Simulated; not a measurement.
# Ag2Mg4Pr2, a composed functional: a self-consistent calculation at fixed positions

Program: an electronic-structure code (development build), plane waves with its own PAW datasets. The cell is strained, with displaced atoms. It was generated, and needn't be a real material.

## Input

Lengths are in Å, energies in eV and positions fractional. Keys for the starting density, mixing and convergence are left out.

```yaml
crystal:
  lattice:
    - [-3.872707, 0.007565, 3.801673]
    - [3.57779, -0.142921, 3.506755]
    - [-0.150485, 7.140232, -0.135356]
  atoms:
    - { symbol: Ag, position: [0.010126, 0.003725, 0.004625] }
    - { symbol: Ag, position: [0.498593, 0.502042, 0.513382] }
    - { symbol: Mg, position: [0.993009, 0.486921, 0.24718] }
    - { symbol: Mg, position: [0.478185, 0.003548, 0.746989] }
    - { symbol: Mg, position: [0.984018, 0.506313, 0.748824] }
    - { symbol: Mg, position: [0.499319, 0.007876, 0.254507] }
    - { symbol: Pr, position: [0.987511, 0.992136, 0.496852] }
    - { symbol: Pr, position: [0.494207, 0.505544, 0.001159] }
kpoints:
  mp_grid: { grid: [4, 4, 3], shift: [0.5, 0.0, 0.5] }
magnetization:
  spin_polarized: false
scf:
  occupations: { method: fermi_dirac }
  lower_state_search: "off"
hamiltonian:
  pseudopotentials: { kind: paw }
  xc: { exchange: { slater: 0.13, pbe: 0.87 }, correlation: vwn5 }
basis:
  ecutwfc: 420
```

## Result

- Free energy: -36906.5038 eV per cell, -4613.3130 eV per atom (its zero depends on the PAW datasets)
- Energy extrapolated to zero smearing: -36905.9583 eV per cell
- Valence electrons: 104
- k-points at the start of the run: 24
- Spin: not polarised

Electrons near each atom are the smooth valence density's integral over a sphere (radii in Å: Ag 1.40, Mg 1.40, Pr 1.40). The spheres may overlap, only waves up to 11 Å⁻¹ are summed, and the values aren't ionic charges.

| Atom | Electrons |
|---|---|
| Ag 1 | 18.02 |
| Ag 2 | 18.02 |
| Mg 3 | 8.96 |
| Mg 4 | 8.96 |
| Mg 5 | 8.95 |
| Mg 6 | 8.96 |
| Pr 7 | 10.52 |
| Pr 8 | 10.52 |

Long-wave Fourier components of the smooth valence density, as its integral over the cell times exp(-iG·r), in electrons:

| h k l | d, Å | Re | Im |
|---|---|---|---|
| 0 0 1 | 7.132 | -0.28 | 0.67 |
| 1 0 0 | 5.426 | -0.02 | -0.76 |
| 0 1 0 | 5.003 | 0.02 | -0.36 |
| 1 0 1 | 4.322 | 15.4 | -3.61 |
| 1 0 -1 | 4.314 | 14.1 | 0.03 |
| 0 1 -1 | 4.209 | 15.1 | 1.18 |
| 0 1 1 | 3.990 | 12.9 | -2.47 |
| 1 -1 0 | 3.714 | 12.5 | -1.98 |
| 1 1 0 | 3.643 | 12.0 | -2.36 |
| 0 0 2 | 3.566 | 11.4 | -3.26 |
| 1 -1 1 | 3.354 | 2.38 | 0.20 |
| 1 1 -1 | 3.298 | -0.37 | -2.49 |
| 1 -1 -1 | 3.237 | -1.76 | -1.24 |
| 1 1 1 | 3.193 | 0.99 | -1.30 |

This state isn't known to be the ground state.
